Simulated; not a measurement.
# CrF6Mg, PBE: a self-consistent calculation at fixed positions

Program: an electronic-structure code (development build), plane waves with its own PAW datasets. The cell is strained, with displaced atoms. It was generated, and needn't be a real material.

## Input

Lengths are in Å, energies in eV and positions fractional. Keys for the starting density, mixing and convergence are left out.

```yaml
crystal:
  lattice:
    - [5.104136, 0.036568, 0.00858]
    - [-2.520399, 4.478274, 0.092911]
    - [-0.013729, -2.901117, 4.437001]
  atoms:
    - { symbol: Cr, position: [0.995135, 0.994875, 0.016214] }
    - { symbol: F, position: [0.28184, 0.950517, 0.796633] }
    - { symbol: F, position: [0.869302, 0.086866, 0.712324] }
    - { symbol: F, position: [0.648316, 0.495756, 0.728434] }
    - { symbol: F, position: [0.754341, 0.068451, 0.228372] }
    - { symbol: F, position: [0.099165, 0.88641, 0.262608] }
    - { symbol: F, position: [0.314764, 0.497291, 0.212215] }
    - { symbol: Mg, position: [0.503128, 0.99424, 0.51103] }
kpoints:
  mp_grid: { grid: [4, 5, 4], shift: [0.5, 0.5, 0.0] }
magnetization:
  spin_polarized: false
scf:
  occupations: { method: fermi_dirac }
  lower_state_search: "off"
hamiltonian:
  pseudopotentials: { kind: paw }
  xc: pbe
basis:
  ecutwfc: 420
```

## Result

- Free energy: -10156.3551 eV per cell, -1269.5444 eV per atom (its zero depends on the PAW datasets)
- Energy extrapolated to zero smearing: -10156.1727 eV per cell
- Valence electrons: 66
- k-points at the start of the run: 40
- Spin: not polarised

Electrons near each atom are the smooth valence density's integral over a sphere (radii in Å: Cr 1.40, F 0.96, Mg 1.40). The spheres may overlap, only waves up to 11 Å⁻¹ are summed, and the values aren't ionic charges.

| Atom | Electrons |
|---|---|
| Cr 1 | 14.49 |
| F 2 | 6.72 |
| F 3 | 6.71 |
| F 4 | 6.68 |
| F 5 | 6.75 |
| F 6 | 6.70 |
| F 7 | 6.70 |
| Mg 8 | 9.96 |

Long-wave Fourier components of the smooth valence density, as its integral over the cell times exp(-iG·r), in electrons:

| h k l | d, Å | Re | Im |
|---|---|---|---|
| 0 0 1 | 4.499 | 4.24 | -0.66 |
| 1 0 0 | 4.270 | 4.90 | 0.83 |
| 1 -1 0 | 4.216 | 6.24 | 1.38 |
| 0 1 -1 | 4.209 | 0.10 | 0.71 |
| 0 1 0 | 3.816 | 26.8 | 0.47 |
| 1 0 -1 | 3.683 | 22.2 | 1.51 |
| 1 -1 1 | 3.661 | 25.2 | -1.45 |
| 1 0 1 | 2.723 | 8.28 | -7.29 |
| 1 -1 -1 | 2.704 | 6.12 | 0.91 |
| 0 1 -2 | 2.644 | 11.2 | -0.51 |
| 1 1 -1 | 2.599 | -2.97 | 3.09 |
| 1 -2 1 | 2.568 | 2.67 | -4.98 |
| 2 -1 0 | 2.552 | 6.51 | 1.69 |
| 0 1 1 | 2.359 | 3.64 | 0.50 |

This state isn't known to be the ground state.
